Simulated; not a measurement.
# Rh6Np2, r2SCAN +U: a self-consistent calculation at fixed positions

Program: an electronic-structure code (development build), plane waves with its own PAW datasets. The cell matches entry 1523565 of the Crystallography Open Database, at 1.021 times its volume per atom.

## Input

Lengths are in Å, energies in eV and positions fractional. Keys for the starting density, mixing and convergence are left out.

```yaml
crystal:
  lattice:
    - [4.06252225, 0.0, 4.06252225]
    - [0.0, 4.06252225, 0.0]
    - [4.06252225, 0.0, -4.06252225]
  atoms:
    - { symbol: Rh, position: [0.25, 0.5, 0.75] }
    - { symbol: Rh, position: [0.75, 0.5, 0.25] }
    - { symbol: Rh, position: [0.0, 0.0, 0.5] }
    - { symbol: Rh, position: [0.5, 0.0, 0.0] }
    - { symbol: Rh, position: [0.25, 0.5, 0.25] }
    - { symbol: Rh, position: [0.75, 0.5, 0.75] }
    - { symbol: Np, position: [0.0, 0.0, 0.0] }
    - { symbol: Np, position: [0.5, 0.0, 0.5] }
kpoints:
  mp_grid: { grid: [3, 5, 3], shift: [0.5, 0.0, 0.5] }
magnetization:
  spin_polarized: true
scf:
  occupations: { method: fermi_dirac }
hamiltonian:
  pseudopotentials: { kind: paw }
  xc: r2scan
  hubbard:
    projectors: all-electron-ortho-atomic
    sites:
      - { species: Np, l: f, u_eff: 6.5 }
      - { species: Rh, l: d, u_eff: 2.88 }
basis:
  ecutwfc: 500
```

## Result

- Free energy: -67624.4303 eV per cell, -8453.0538 eV per atom (its zero depends on the PAW datasets)
- Energy extrapolated to zero smearing: -67624.3403 eV per cell
- Valence electrons: 132
- k-points at the start of the run: 23 (the crystal's symmetry wasn't imposed)
- Spin: collinear
- Total spin moment of the cell: about 3.9 μB

Electrons near each atom are the smooth valence density's integral over a sphere (radii in Å: Rh 1.40, Np 1.40). The spheres may overlap, only waves up to 11 Å⁻¹ are summed, and the values aren't ionic charges. The spin moments are the program's own, from other spheres that don't overlap.

| Atom | Electrons | Spin moment, μB |
|---|---|---|
| Rh 1 | 16.40 | -0.81 |
| Rh 2 | 16.40 | -0.81 |
| Rh 3 | 16.40 | -0.78 |
| Rh 4 | 16.40 | -0.78 |
| Rh 5 | 16.41 | -0.77 |
| Rh 6 | 16.41 | -0.77 |
| Np 7 | 12.32 | 3.79 |
| Np 8 | 12.32 | 3.79 |

Long-wave Fourier components of the smooth valence density, as the integral over the cell of the density times exp(-iG·r), in electrons:

| h k l | d, Å | Re | Im |
|---|---|---|---|
| 0 1 0 | 4.062 | -7.81 | 0.00 |
| 1 0 1 | 4.062 | -7.80 | 0.00 |
| 1 0 -1 | 4.062 | -7.78 | 0.00 |
| 0 0 2 | 2.873 | -8.37 | 0.00 |
| 1 1 1 | 2.873 | -8.35 | 0.00 |
| 1 1 -1 | 2.873 | -8.38 | 0.00 |
| 1 -1 1 | 2.873 | -8.35 | 0.00 |
| 1 -1 -1 | 2.873 | -8.38 | 0.00 |
| 2 0 0 | 2.873 | -8.37 | 0.00 |
| 0 1 2 | 2.345 | 58.9 | 0.00 |
| 0 1 -2 | 2.345 | 58.9 | 0.00 |
| 2 1 0 | 2.345 | 58.9 | 0.00 |
| 2 -1 0 | 2.345 | 58.9 | 0.00 |
| 0 2 0 | 2.031 | 47.4 | 0.00 |

A later search on this cell and these settings reached a lower state, so the state above isn't the ground state. An open f shell has many self-consistent states, and a run often ends in a higher one.
